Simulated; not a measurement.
# S2Pd4, r2SCAN: a self-consistent calculation at fixed positions

Program: an electronic-structure code (development build), plane waves with its own PAW datasets. The cell is a known structure type with other elements put in, at an estimated volume. It was generated, and needn't be a real material.

## Input

Lengths are in Å, energies in eV and positions fractional. Keys for the starting density, mixing and convergence are left out.

```yaml
crystal:
  lattice:
    - [-2.10280943, 3.23878329, 3.68220194]
    - [4.20561886, 0.0, 0.0]
    - [2.10280943, 3.23878329, -3.68220194]
  atoms:
    - { symbol: S, position: [0.8, 0.55, 0.7] }
    - { symbol: S, position: [0.2, 0.45, 0.3] }
    - { symbol: Pd, position: [0.22, 0.17, 0.88] }
    - { symbol: Pd, position: [0.62, 0.17, 0.28] }
    - { symbol: Pd, position: [0.78, 0.83, 0.12] }
    - { symbol: Pd, position: [0.38, 0.83, 0.72] }
kpoints:
  mp_grid: { grid: [4, 5, 4], shift: [0.5, 0.0, 0.5] }
magnetization:
  spin_polarized: false
scf:
  occupations: { method: fermi_dirac }
  lower_state_search: "off"
hamiltonian:
  pseudopotentials: { kind: paw }
  xc: r2scan
basis:
  ecutwfc: 500
```

## Result

- Free energy: -29751.1678 eV per cell, -4958.5280 eV per atom (its zero depends on the PAW datasets)
- Energy extrapolated to zero smearing: -29751.0043 eV per cell
- Valence electrons: 84
- k-points at the start of the run: 26
- Spin: not polarised

Electrons near each atom are the smooth valence density's integral over a sphere (radii in Å: S 1.32, Pd 1.40). The spheres may overlap, only waves up to 11 Å⁻¹ are summed, and the values aren't ionic charges.

| Atom | Electrons |
|---|---|
| S 1 | 5.05 |
| S 2 | 5.05 |
| Pd 3 | 17.37 |
| Pd 4 | 17.37 |
| Pd 5 | 17.37 |
| Pd 6 | 17.37 |

Long-wave Fourier components of the smooth valence density, as its integral over the cell times exp(-iG·r), in electrons:

| h k l | d, Å | Re | Im |
|---|---|---|---|
| 1 0 0 | 4.864 | -13.6 | 0.00 |
| 0 0 1 | 4.864 | 13.6 | 0.00 |
| 1 0 -1 | 3.682 | -23.1 | 0.00 |
| 0 1 0 | 3.652 | 19.2 | 0.00 |
| 1 -1 -1 | 3.652 | 19.2 | 0.00 |
| 1 0 1 | 3.239 | 34.0 | 0.00 |
| 2 -1 -1 | 2.547 | -12.6 | 0.00 |
| 0 1 -1 | 2.547 | 12.6 | 0.00 |
| 1 1 0 | 2.547 | -12.6 | 0.00 |
| 1 -1 -2 | 2.547 | 12.6 | 0.00 |
| 2 0 0 | 2.432 | -19.2 | 0.00 |
| 0 0 2 | 2.432 | -19.2 | 0.00 |
| 0 1 2 | 2.423 | 17.8 | 0.00 |
| 1 1 1 | 2.423 | 17.8 | 0.00 |

This state isn't known to be the ground state.
